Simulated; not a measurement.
# Cd6Lu2, a composed functional: a self-consistent calculation at fixed positions

Program: an electronic-structure code (development build), plane waves with its own PAW datasets. The cell is strained, with displaced atoms. It was generated, and needn't be a real material.

## Input

Lengths are in Å, energies in eV and positions fractional. Keys for the starting density, mixing and convergence are left out.

```yaml
crystal:
  lattice:
    - [3.52728, 5.191768, 0.142056]
    - [3.644796, -5.27155, -0.08604]
    - [-0.03743, -0.103475, -4.934036]
  atoms:
    - { symbol: Cd, position: [0.316043, 0.128125, 0.738879] }
    - { symbol: Cd, position: [0.687288, 0.866875, 0.272626] }
    - { symbol: Cd, position: [0.105137, 0.296851, 0.254476] }
    - { symbol: Cd, position: [0.880821, 0.69347, 0.759712] }
    - { symbol: Lu, position: [0.360301, 0.629046, 0.758342] }
    - { symbol: Lu, position: [0.633019, 0.375948, 0.264037] }
    - { symbol: Cd, position: [0.82197, 0.177438, 0.753516] }
    - { symbol: Cd, position: [0.182825, 0.830788, 0.261186] }
kpoints:
  mp_grid: { grid: [3, 3, 4], shift: [0.0, 0.5, 0.0] }
magnetization:
  spin_polarized: false
scf:
  occupations: { method: fermi_dirac, width: 0.0188 }
  lower_state_search: "off"
hamiltonian:
  pseudopotentials: { kind: paw }
  xc: { exchange: { rpbe: 0.2, rpw86: 0.8 }, correlation: pbe }
basis:
  ecutwfc: 420
```

## Result

- Free energy: -79346.5503 eV per cell, -9918.3188 eV per atom (its zero depends on the PAW datasets)
- Energy extrapolated to zero smearing: -79346.5486 eV per cell
- Valence electrons: 170
- k-points at the start of the run: 19
- Spin: not polarised

Electrons near each atom are the smooth valence density's integral over a sphere (radii in Å: Cd 1.40, Lu 1.40). The spheres may overlap, only waves up to 11 Å⁻¹ are summed, and the values aren't ionic charges.

| Atom | Electrons |
|---|---|
| Cd 1 | 18.81 |
| Cd 2 | 18.81 |
| Cd 3 | 18.81 |
| Cd 4 | 18.82 |
| Lu 5 | 22.78 |
| Lu 6 | 22.79 |
| Cd 7 | 18.78 |
| Cd 8 | 18.78 |

Long-wave Fourier components of the smooth valence density, as its integral over the cell times exp(-iG·r), in electrons:

| h k l | d, Å | Re | Im |
|---|---|---|---|
| 0 1 0 | 5.977 | -1.70 | 0.10 |
| 1 0 0 | 5.851 | -0.91 | 0.50 |
| 1 -1 0 | 5.227 | 2.36 | -0.55 |
| 0 0 1 | 4.930 | -4.61 | 0.20 |
| 1 0 -1 | 3.841 | -7.59 | -0.65 |
| 0 1 1 | 3.824 | -9.23 | 0.40 |
| 0 1 -1 | 3.783 | 4.67 | 1.86 |
| 1 0 1 | 3.703 | 11.1 | -1.09 |
| 1 -1 -1 | 3.666 | 5.33 | 3.53 |
| 1 1 0 | 3.585 | 13.6 | -3.09 |
| 1 -1 1 | 3.512 | -6.67 | -0.39 |
| 1 -2 0 | 3.163 | -2.07 | -0.23 |
| 2 -1 0 | 3.106 | -2.22 | 4.16 |
| 0 2 0 | 2.989 | -39.2 | -0.55 |

This state isn't known to be the ground state.
